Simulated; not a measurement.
# Ge6Mn6Zr, PBE: a self-consistent calculation at fixed positions

Program: an electronic-structure code (development build), plane waves with its own PAW datasets. The cell is a known structure type with other elements put in, then strained and with its atoms displaced. It was generated, and needn't be a real material.

## Input

Lengths are in Å, energies in eV and positions fractional. Keys for the starting density, mixing and convergence are left out.

```yaml
crystal:
  lattice:
    - [2.588638, 4.439086, 0.011935]
    - [-2.540475, 4.411278, 0.044502]
    - [-0.050834, 0.05086, 8.044686]
  atoms:
    - { symbol: Ge, position: [0.007865, 0.998677, 0.165548] }
    - { symbol: Ge, position: [0.993682, 0.990447, 0.847918] }
    - { symbol: Ge, position: [0.354535, 0.302535, 0.007647] }
    - { symbol: Ge, position: [0.685648, 0.646357, 0.000622] }
    - { symbol: Mn, position: [0.497126, 0.509943, 0.233623] }
    - { symbol: Mn, position: [0.501005, 0.971199, 0.258215] }
    - { symbol: Mn, position: [0.986464, 0.512554, 0.252497] }
    - { symbol: Mn, position: [0.003239, 0.477342, 0.767459] }
    - { symbol: Mn, position: [0.522742, 0.964786, 0.746642] }
    - { symbol: Mn, position: [0.528062, 0.513648, 0.741082] }
    - { symbol: Zr, position: [0.990889, 0.011171, 0.506681] }
    - { symbol: Ge, position: [0.310266, 0.343575, 0.495503] }
    - { symbol: Ge, position: [0.640524, 0.68306, 0.495943] }
kpoints:
  mp_grid: { grid: [4, 4, 3], shift: [0.5, 0.5, 0.0] }
magnetization:
  spin_polarized: false
scf:
  occupations: { method: fermi_dirac }
  lower_state_search: "off"
hamiltonian:
  pseudopotentials: { kind: paw }
  xc: pbe
basis:
  ecutwfc: 420
```

## Result

- Free energy: -53348.1950 eV per cell, -4103.7073 eV per atom (its zero depends on the PAW datasets)
- Energy extrapolated to zero smearing: -53347.8532 eV per cell
- Valence electrons: 186
- k-points at the start of the run: 24
- Spin: not polarised

Electrons near each atom are the smooth valence density's integral over a sphere (radii in Å: Ge 1.40, Mn 1.40, Zr 1.40). The spheres may overlap, only waves up to 11 Å⁻¹ are summed, and the values aren't ionic charges.

| Atom | Electrons |
|---|---|
| Ge 1 | 13.14 |
| Ge 2 | 13.14 |
| Ge 3 | 13.17 |
| Ge 4 | 13.39 |
| Mn 5 | 15.03 |
| Mn 6 | 15.08 |
| Mn 7 | 15.00 |
| Mn 8 | 14.96 |
| Mn 9 | 15.01 |
| Mn 10 | 15.00 |
| Zr 11 | 10.02 |
| Ge 12 | 13.27 |
| Ge 13 | 13.51 |

Long-wave Fourier components of the smooth valence density, as the integral over the cell of the density times exp(-iG·r), in electrons:

| h k l | d, Å | Re | Im |
|---|---|---|---|
| 0 0 1 | 8.044 | 4.50 | -1.56 |
| 1 0 0 | 4.459 | -16.6 | 4.72 |
| 1 1 0 | 4.425 | -17.6 | -9.30 |
| 0 1 0 | 4.416 | -15.8 | 5.51 |
| 0 0 2 | 4.022 | -28.8 | 0.07 |
| 1 0 -1 | 3.907 | 9.76 | 1.75 |
| 0 1 1 | 3.900 | 3.10 | -1.56 |
| 1 1 1 | 3.898 | 6.23 | 1.02 |
| 1 0 1 | 3.892 | 1.76 | 3.14 |
| 1 1 -1 | 3.856 | 2.36 | 0.94 |
| 0 1 -1 | 3.843 | 1.18 | -2.23 |
| 0 1 2 | 3.000 | -0.60 | -5.02 |
| 1 1 2 | 2.995 | -1.46 | -0.56 |
| 1 0 -2 | 2.993 | 0.14 | -9.31 |

This state isn't known to be the ground state. Spin polarisation was switched off, and a magnetic state may lie much lower.
